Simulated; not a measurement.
# SrO6GeTe, r2SCAN: a self-consistent calculation at fixed positions

Program: an electronic-structure code (development build), plane waves with its own PAW datasets. The cell is a slab in vacuum. It was generated, and needn't be a real material.

## Input

Lengths are in Å, energies in eV and positions fractional. Keys for the starting density, mixing and convergence are left out.

```yaml
crystal:
  lattice:
    - [4.937316, 0.0, 0.0]
    - [0.018122, -5.237847, 0.0]
    - [0.0, 0.0, 19.87398935]
  atoms:
    - { symbol: Sr, position: [0.405677, 0.983918, 0.56904497] }
    - { symbol: O, position: [0.599469, 0.303733, 0.48375648] }
    - { symbol: O, position: [0.091095, 0.309077, 0.43672582] }
    - { symbol: O, position: [0.049981, 0.29719, 0.5723053] }
    - { symbol: O, position: [0.236624, 0.670559, 0.48742316] }
    - { symbol: O, position: [0.729356, 0.68413, 0.43296185] }
    - { symbol: O, position: [0.809881, 0.678247, 0.56132591] }
    - { symbol: Ge, position: [0.909654, 0.491385, 0.49600573] }
    - { symbol: Te, position: [0.415799, 0.494397, 0.42769471] }
kpoints:
  mp_grid: { grid: [4, 4, 1], shift: [0.0, 0.5, 0.0] }
magnetization:
  spin_polarized: false
scf:
  occupations: { method: fermi_dirac }
  lower_state_search: "off"
hamiltonian:
  pseudopotentials: { kind: paw }
  xc: r2scan
efield:
  axis: 3
  dipole_correction: true
basis:
  ecutwfc: 500
```

## Result

- Free energy: -18258.2893 eV per cell, -2028.6988 eV per atom (its zero depends on the PAW datasets)
- Energy extrapolated to zero smearing: -18258.2024 eV per cell
- Valence electrons: 76
- k-points at the start of the run: 8
- Spin: not polarised

Electrons near each atom are the smooth valence density's integral over a sphere (radii in Å: Sr 1.40, O 0.95, Ge 1.40, Te 1.40). The spheres may overlap, only waves up to 11 Å⁻¹ are summed, and the values aren't ionic charges.

| Atom | Electrons |
|---|---|
| Sr 1 | 7.99 |
| O 2 | 5.99 |
| O 3 | 5.86 |
| O 4 | 5.52 |
| O 5 | 6.00 |
| O 6 | 5.83 |
| O 7 | 5.67 |
| Ge 8 | 15.53 |
| Te 9 | 15.86 |

Long-wave Fourier components of the smooth valence density, as its integral over the cell times exp(-iG·r), in electrons:

| h k l | d, Å | Re | Im |
|---|---|---|---|
| 0 0 1 | 19.874 | -70.6 | -4.16 |
| 0 0 2 | 9.937 | 55.9 | 7.51 |
| 0 0 3 | 6.625 | -36.0 | -9.53 |
| 0 1 0 | 5.238 | -30.2 | -1.16 |
| 0 1 1 | 5.065 | 28.5 | 10.1 |
| 0 1 -1 | 5.065 | 28.6 | -8.07 |
| 0 0 4 | 4.968 | 15.7 | 10.1 |
| 1 0 0 | 4.937 | 0.73 | -0.16 |
| 1 0 1 | 4.792 | -2.54 | 3.64 |
| 1 0 -1 | 4.792 | -0.20 | -4.42 |
| 0 1 2 | 4.634 | -23.8 | -16.6 |
| 0 1 -2 | 4.634 | -24.5 | 15.3 |
| 1 0 2 | 4.422 | 5.15 | -5.15 |
| 1 0 -2 | 4.422 | 0.96 | 8.80 |

This state isn't known to be the ground state.
